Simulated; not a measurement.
# Ni2O4, HSE06: a self-consistent calculation at fixed positions

Program: an electronic-structure code (development build), plane waves with its own PAW datasets. The cell is a known structure type with other elements put in, at an estimated volume. It was generated, and needn't be a real material.

## Input

Lengths are in Å, energies in eV and positions fractional. Keys for the starting density, mixing and convergence are left out.

```yaml
crystal:
  lattice:
    - [4.337529, 0.0, 0.0]
    - [0.0, 4.287449, 0.0]
    - [0.0, 0.0, 2.990686]
  atoms:
    - { symbol: Ni, position: [0.0, 0.0, 0.0], spin: -2.0 }
    - { symbol: Ni, position: [0.5, 0.5, 0.5], spin: 2.0 }
    - { symbol: O, position: [0.3101, 0.3005, 0.0], spin: 0.0 }
    - { symbol: O, position: [0.6899, 0.6995, 0.0], spin: 0.0 }
    - { symbol: O, position: [0.8101, 0.1995, 0.5], spin: 0.0 }
    - { symbol: O, position: [0.1899, 0.8005, 0.5], spin: 0.0 }
kpoints:
  mp_grid: { grid: [4, 4, 6], shift: [0, 0, 0] }
magnetization:
  spin_polarized: true
scf:
  occupations: { method: fermi_dirac, width: 0.131 }
hamiltonian:
  pseudopotentials: { kind: paw }
  xc: hse06
basis:
  ecutwfc: 420
```

## Result

- Free energy: -13936.8273 eV per cell, -2322.8046 eV per atom (its zero depends on the PAW datasets)
- Energy extrapolated to zero smearing: -13936.7673 eV per cell
- Valence electrons: 60
- k-points at the start of the run: 40
- Spin: collinear
- Total spin moment of the cell: about 0.0 μB

Electrons near each atom are the smooth valence density's integral over a sphere (radii in Å: Ni 1.38, O 0.95). The spheres may overlap, only waves up to 11 Å⁻¹ are summed, and the values aren't ionic charges. The spin moments are the program's own, from other spheres that don't overlap.

| Atom | Electrons | Spin moment, μB |
|---|---|---|
| Ni 1 | 18.70 | -0.69 |
| Ni 2 | 18.70 | -0.69 |
| O 3 | 5.61 | 0.34 |
| O 4 | 5.61 | 0.34 |
| O 5 | 5.61 | 0.34 |
| O 6 | 5.61 | 0.34 |

Long-wave Fourier components of the smooth valence density, as the integral over the cell of the density times exp(-iG·r), in electrons:

| h k l | d, Å | Re | Im |
|---|---|---|---|
| 1 1 0 | 3.049 | 28.7 | 0.00 |
| 1 -1 0 | 3.049 | 28.7 | 0.00 |
| 1 0 1 | 2.462 | 18.4 | 0.00 |
| 1 0 -1 | 2.462 | 18.4 | 0.00 |
| 0 1 1 | 2.453 | 19.3 | 0.00 |
| 0 1 -1 | 2.453 | 19.3 | 0.00 |
| 2 0 0 | 2.169 | 12.6 | 0.00 |
| 0 2 0 | 2.144 | 11.6 | 0.00 |
| 1 1 1 | 2.135 | -11.5 | 0.00 |
| 1 1 -1 | 2.135 | -11.5 | 0.00 |
| 1 -1 1 | 2.135 | 11.5 | 0.00 |
| 1 -1 -1 | 2.135 | 11.5 | 0.00 |
| 2 1 0 | 1.935 | 7.42 | 0.00 |
| 2 -1 0 | 1.935 | -7.42 | 0.00 |

This state isn't known to be the ground state.
